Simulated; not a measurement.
# Y4Zr2, r2SCAN0: a self-consistent calculation at fixed positions

Program: an electronic-structure code (development build), plane waves with its own PAW datasets. The cell is a known structure type with other elements put in, at an estimated volume. It was generated, and needn't be a real material.

## Input

Lengths are in Å, energies in eV and positions fractional. Keys for the starting density, mixing and convergence are left out.

```yaml
crystal:
  lattice:
    - [0.0, 4.421153, 4.421153]
    - [4.421153, 0.0, 4.421153]
    - [4.421153, 4.421153, 0.0]
  atoms:
    - { symbol: "Y", position: [0.625, 0.625, 0.625] }
    - { symbol: "Y", position: [0.125, 0.625, 0.625] }
    - { symbol: "Y", position: [0.625, 0.625, 0.125] }
    - { symbol: "Y", position: [0.625, 0.125, 0.625] }
    - { symbol: Zr, position: [0.0, 0.0, 0.0] }
    - { symbol: Zr, position: [0.25, 0.25, 0.25] }
kpoints:
  mp_grid: { grid: [2, 2, 2], shift: [0, 0, 0] }
magnetization:
  spin_polarized: false
scf:
  occupations: { method: gaussian, width: 0.207 }
hamiltonian:
  pseudopotentials: { kind: paw }
  xc: r2scan0
basis:
  ecutwfc: 500
```

## Result

The hybrid ran on the mesh above. Its free energy and density were then corrected to a 4×4×4 mesh, by adding the change that an r2SCAN run showed between the two meshes.

- Free energy: -23821.4677 eV per cell, -3970.2446 eV per atom (its zero depends on the PAW datasets)
- Valence electrons: 68
- k-points at the start of the run: 3
- Spin: not polarised

Electrons near each atom are the smooth valence density's integral over a sphere (radii in Å: Y 1.40, Zr 1.40). The spheres may overlap, only waves up to 11 Å⁻¹ are summed, and the values aren't ionic charges.

| Atom | Electrons |
|---|---|
| Y 1 | 9.00 |
| Y 2 | 9.00 |
| Y 3 | 9.00 |
| Y 4 | 9.00 |
| Zr 5 | 9.59 |
| Zr 6 | 9.59 |

Long-wave Fourier components of the smooth valence density, as its integral over the cell times exp(-iG·r), in electrons:

| h k l | d, Å | Re | Im |
|---|---|---|---|
| 0 0 1 | 5.105 | -2.46 | 2.46 |
| 0 1 0 | 5.105 | -2.46 | 2.46 |
| 1 0 0 | 5.105 | -2.46 | 2.46 |
| 1 1 1 | 5.105 | -2.46 | -2.46 |
| 0 1 -1 | 3.126 | 12.1 | 0.00 |
| 1 0 -1 | 3.126 | 12.1 | 0.00 |
| 1 1 2 | 3.126 | 12.1 | 0.00 |
| 1 -1 0 | 3.126 | 12.1 | 0.00 |
| 1 2 1 | 3.126 | 12.1 | 0.00 |
| 2 1 1 | 3.126 | 12.1 | 0.00 |
| 1 1 -1 | 2.666 | 11.1 | -11.1 |
| 1 2 0 | 2.666 | 11.1 | 11.1 |
| 2 1 0 | 2.666 | 11.1 | 11.1 |
| 2 2 1 | 2.666 | 11.1 | -11.1 |

This state isn't known to be the ground state.
